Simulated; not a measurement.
# NiPtF6, a composed functional: a self-consistent calculation at fixed positions

Program: an electronic-structure code (development build), plane waves with its own PAW datasets. The cell is a crystal's, with a point defect. It was generated, and needn't be a real material.

## Input

Lengths are in Å, energies in eV and positions fractional. Keys for the starting density, mixing and convergence are left out.

```yaml
crystal:
  lattice:
    - [4.842706, -0.15744, 0.104734]
    - [-2.5577, 4.313935, -0.173236]
    - [-2.369928, 1.361365, 4.215147]
  atoms:
    - { symbol: Ni, position: [0.479486, 0.484617, 0.509317] }
    - { symbol: Pt, position: [0.215935, 0.083132, 0.821846] }
    - { symbol: F, position: [0.882279, 0.368596, 0.794426] }
    - { symbol: F, position: [0.629174, 0.770178, 0.764979] }
    - { symbol: F, position: [0.793358, 0.885665, 0.267623] }
    - { symbol: F, position: [0.113233, 0.639784, 0.242404] }
    - { symbol: F, position: [0.367243, 0.215423, 0.27739] }
    - { symbol: F, position: [0.029691, 0.031766, 0.016179] }
kpoints:
  mp_grid: { grid: [5, 5, 4], shift: [0.0, 0.0, 0.0] }
magnetization:
  spin_polarized: false
scf:
  occupations: { method: gaussian, width: 0.0193 }
  lower_state_search: "off"
hamiltonian:
  pseudopotentials: { kind: paw }
  xc: { exchange: rpw86, correlation: pbe }
basis:
  ecutwfc: 420
```

## Result

- Free energy: -23339.1148 eV per cell, -2917.3894 eV per atom (its zero depends on the PAW datasets)
- Energy extrapolated to zero smearing: -23339.1144 eV per cell
- Valence electrons: 78
- k-points at the start of the run: 51
- Spin: not polarised

Electrons near each atom are the smooth valence density's integral over a sphere (radii in Å: Ni 1.38, Pt 1.40, F 0.96). The spheres may overlap, only waves up to 11 Å⁻¹ are summed, and the values aren't ionic charges.

| Atom | Electrons |
|---|---|
| Ni 1 | 18.32 |
| Pt 2 | 18.60 |
| F 3 | 6.62 |
| F 4 | 6.64 |
| F 5 | 6.64 |
| F 6 | 6.64 |
| F 7 | 6.70 |
| F 8 | 7.43 |

Long-wave Fourier components of the smooth valence density, as its integral over the cell times exp(-iG·r), in electrons:

| h k l | d, Å | Re | Im |
|---|---|---|---|
| 0 0 1 | 4.300 | -2.55 | 6.16 |
| 0 1 0 | 4.082 | 0.80 | -4.90 |
| 1 -1 -1 | 4.011 | -8.93 | -7.35 |
| 1 0 0 | 3.903 | -3.77 | -9.62 |
| 1 -1 0 | 3.699 | 28.9 | -6.07 |
| 0 1 1 | 3.445 | 28.4 | 0.75 |
| 1 0 -1 | 3.439 | 21.8 | -1.71 |
| 0 1 -1 | 2.636 | 13.8 | -3.41 |
| 1 0 1 | 2.541 | 18.0 | -3.02 |
| 1 -1 -2 | 2.505 | 7.07 | -0.21 |
| 1 -2 -1 | 2.502 | 6.45 | -4.23 |
| 2 -1 -1 | 2.416 | -3.61 | 0.69 |
| 1 1 0 | 2.369 | 3.38 | -3.08 |
| 1 -1 1 | 2.281 | -7.45 | -0.33 |

This state isn't known to be the ground state.
